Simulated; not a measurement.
# O6CrLi2Nd, r2SCAN: a self-consistent calculation at fixed positions

Program: an electronic-structure code (development build), plane waves with its own PAW datasets. The cell is disordered. It was generated, and needn't be a real material.

## Input

Lengths are in Å, energies in eV and positions fractional. Keys for the starting density, mixing and convergence are left out.

```yaml
crystal:
  lattice:
    - [5.607947, -0.727484, -0.747441]
    - [-0.219176, 5.642514, 1.151987]
    - [-0.7616, -0.097023, 3.798002]
  atoms:
    - { symbol: O, position: [0.518356, 0.17807, 0.224404] }
    - { symbol: O, position: [0.087223, 0.133187, 0.699215] }
    - { symbol: O, position: [0.877962, 0.351953, 0.748588] }
    - { symbol: O, position: [0.221545, 0.135113, 0.244131] }
    - { symbol: O, position: [0.354538, 0.05581, 0.693269] }
    - { symbol: O, position: [0.194531, 0.373536, 0.932658] }
    - { symbol: Cr, position: [0.517691, 0.428527, 0.733143] }
    - { symbol: Li, position: [0.35239, 0.806482, 0.355249] }
    - { symbol: Li, position: [0.074663, 0.699324, 0.750405] }
    - { symbol: Nd, position: [0.773413, 0.922421, 0.045094] }
kpoints:
  mp_grid: { grid: [4, 3, 5], shift: [0.0, 0.5, 0.5] }
magnetization:
  spin_polarized: false
scf:
  occupations: { method: fermi_dirac }
  lower_state_search: standard
hamiltonian:
  pseudopotentials: { kind: paw }
  xc: r2scan
basis:
  ecutwfc: 500
```

## Result

- Free energy: -14526.1954 eV per cell, -1452.6195 eV per atom (its zero depends on the PAW datasets)
- Energy extrapolated to zero smearing: -14525.9422 eV per cell
- Valence electrons: 70
- k-points at the start of the run: 31
- Spin: not polarised

Electrons near each atom are the smooth valence density's integral over a sphere (radii in Å: O 0.95, Cr 1.40, Li 1.40, Nd 1.40). The spheres may overlap, only waves up to 11 Å⁻¹ are summed, and the values aren't ionic charges.

| Atom | Electrons |
|---|---|
| O 1 | 5.54 |
| O 2 | 5.51 |
| O 3 | 5.52 |
| O 4 | 5.56 |
| O 5 | 5.59 |
| O 6 | 5.56 |
| Cr 7 | 13.06 |
| Li 8 | 3.08 |
| Li 9 | 2.93 |
| Nd 10 | 11.51 |

Long-wave Fourier components of the smooth valence density, as its integral over the cell times exp(-iG·r), in electrons:

| h k l | d, Å | Re | Im |
|---|---|---|---|
| 0 1 0 | 5.614 | 6.23 | -18.9 |
| 1 0 0 | 5.353 | -7.18 | -4.16 |
| 1 -1 0 | 4.179 | 13.1 | -4.21 |
| 0 0 1 | 3.643 | 7.40 | 14.9 |
| 1 1 0 | 3.627 | -2.87 | 1.78 |
| 1 0 -1 | 3.535 | 2.43 | 4.89 |
| 1 -1 -1 | 3.336 | 2.22 | 5.05 |
| 0 1 1 | 3.251 | 8.41 | -13.3 |
| 0 1 -1 | 2.892 | -4.93 | 13.0 |
| 0 2 0 | 2.807 | 4.72 | 5.97 |
| 1 1 -1 | 2.736 | -11.5 | 1.46 |
| 2 0 0 | 2.677 | 1.78 | -0.48 |
| 1 0 1 | 2.668 | 3.10 | 5.44 |
| 1 -2 0 | 2.644 | 5.57 | 4.92 |

This state isn't known to be the ground state.
